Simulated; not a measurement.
# Zn8Cl4N4, PBE: a self-consistent calculation at fixed positions

Program: an electronic-structure code (development build), plane waves with its own PAW datasets. The cell is disordered. It was generated, and needn't be a real material.

## Input

Lengths are in Å, energies in eV and positions fractional. Keys for the starting density, mixing and convergence are left out.

```yaml
crystal:
  lattice:
    - [6.578321, -0.399839, -0.110303]
    - [-1.453573, 6.571568, -0.654249]
    - [-0.655438, -1.143788, 6.822979]
  atoms:
    - { symbol: Zn, position: [0.210123, 0.004269, 0.378748] }
    - { symbol: Zn, position: [0.907601, 0.797366, 0.607093] }
    - { symbol: Zn, position: [0.527219, 0.7931, 0.370147] }
    - { symbol: Zn, position: [0.183188, 0.606365, 0.031713] }
    - { symbol: Zn, position: [0.092657, 0.464024, 0.57226] }
    - { symbol: Zn, position: [0.674393, 0.088371, 0.139272] }
    - { symbol: Zn, position: [0.422881, 0.325509, 0.737387] }
    - { symbol: Zn, position: [0.879415, 0.201649, 0.821755] }
    - { symbol: Cl, position: [0.132528, 0.980981, 0.983802] }
    - { symbol: Cl, position: [0.839241, 0.71705, 0.159236] }
    - { symbol: Cl, position: [0.498786, 0.404634, 0.135023] }
    - { symbol: Cl, position: [0.423167, 0.933168, 0.767868] }
    - { symbol: "N", position: [0.594116, 0.470349, 0.479472] }
    - { symbol: "N", position: [0.875791, 0.083684, 0.454291] }
    - { symbol: "N", position: [0.544298, 0.709115, 0.933007] }
    - { symbol: "N", position: [0.808552, 0.544321, 0.816555] }
kpoints:
  mp_grid: { grid: [3, 3, 3], shift: [0.5, 0.5, 0.0] }
magnetization:
  spin_polarized: false
scf:
  occupations: { method: fermi_dirac, width: 0.049 }
  lower_state_search: "off"
hamiltonian:
  pseudopotentials: { kind: paw }
  xc: pbe
basis:
  ecutwfc: 420
```

## Result

- Free energy: -32390.2003 eV per cell, -2024.3875 eV per atom (its zero depends on the PAW datasets)
- Energy extrapolated to zero smearing: -32390.1634 eV per cell
- Valence electrons: 144
- k-points at the start of the run: 14
- Spin: not polarised

Electrons near each atom are the smooth valence density's integral over a sphere (radii in Å: Zn 1.40, Cl 1.28, N 1.02). The spheres may overlap, only waves up to 11 Å⁻¹ are summed, and the values aren't ionic charges.

| Atom | Electrons |
|---|---|
| Zn 1 | 10.86 |
| Zn 2 | 10.84 |
| Zn 3 | 10.89 |
| Zn 4 | 10.87 |
| Zn 5 | 10.81 |
| Zn 6 | 10.81 |
| Zn 7 | 10.87 |
| Zn 8 | 10.86 |
| Cl 9 | 6.21 |
| Cl 10 | 6.17 |
| Cl 11 | 6.17 |
| Cl 12 | 6.13 |
| N 13 | 4.27 |
| N 14 | 4.38 |
| N 15 | 4.29 |
| N 16 | 4.28 |

Long-wave Fourier components of the smooth valence density, as its integral over the cell times exp(-iG·r), in electrons:

| h k l | d, Å | Re | Im |
|---|---|---|---|
| 0 0 1 | 6.650 | -1.13 | 7.45 |
| 0 1 0 | 6.259 | 4.47 | 7.21 |
| 1 0 0 | 6.244 | 0.49 | 2.65 |
| 0 1 -1 | 5.346 | -16.5 | 9.73 |
| 1 -1 0 | 5.305 | 0.98 | 3.44 |
| 1 0 -1 | 5.013 | -6.37 | -9.43 |
| 1 -1 1 | 4.325 | -10.1 | 5.35 |
| 1 0 1 | 4.199 | -4.97 | 13.4 |
| 0 1 1 | 4.039 | 9.62 | -17.2 |
| 1 -1 -1 | 3.989 | -15.1 | 1.35 |
| 1 1 0 | 3.869 | 3.00 | 7.92 |
| 1 1 -1 | 3.840 | 16.7 | 12.8 |
| 0 1 -2 | 3.339 | -7.64 | -0.89 |
| 0 0 2 | 3.325 | 4.21 | -2.25 |

This state isn't known to be the ground state.
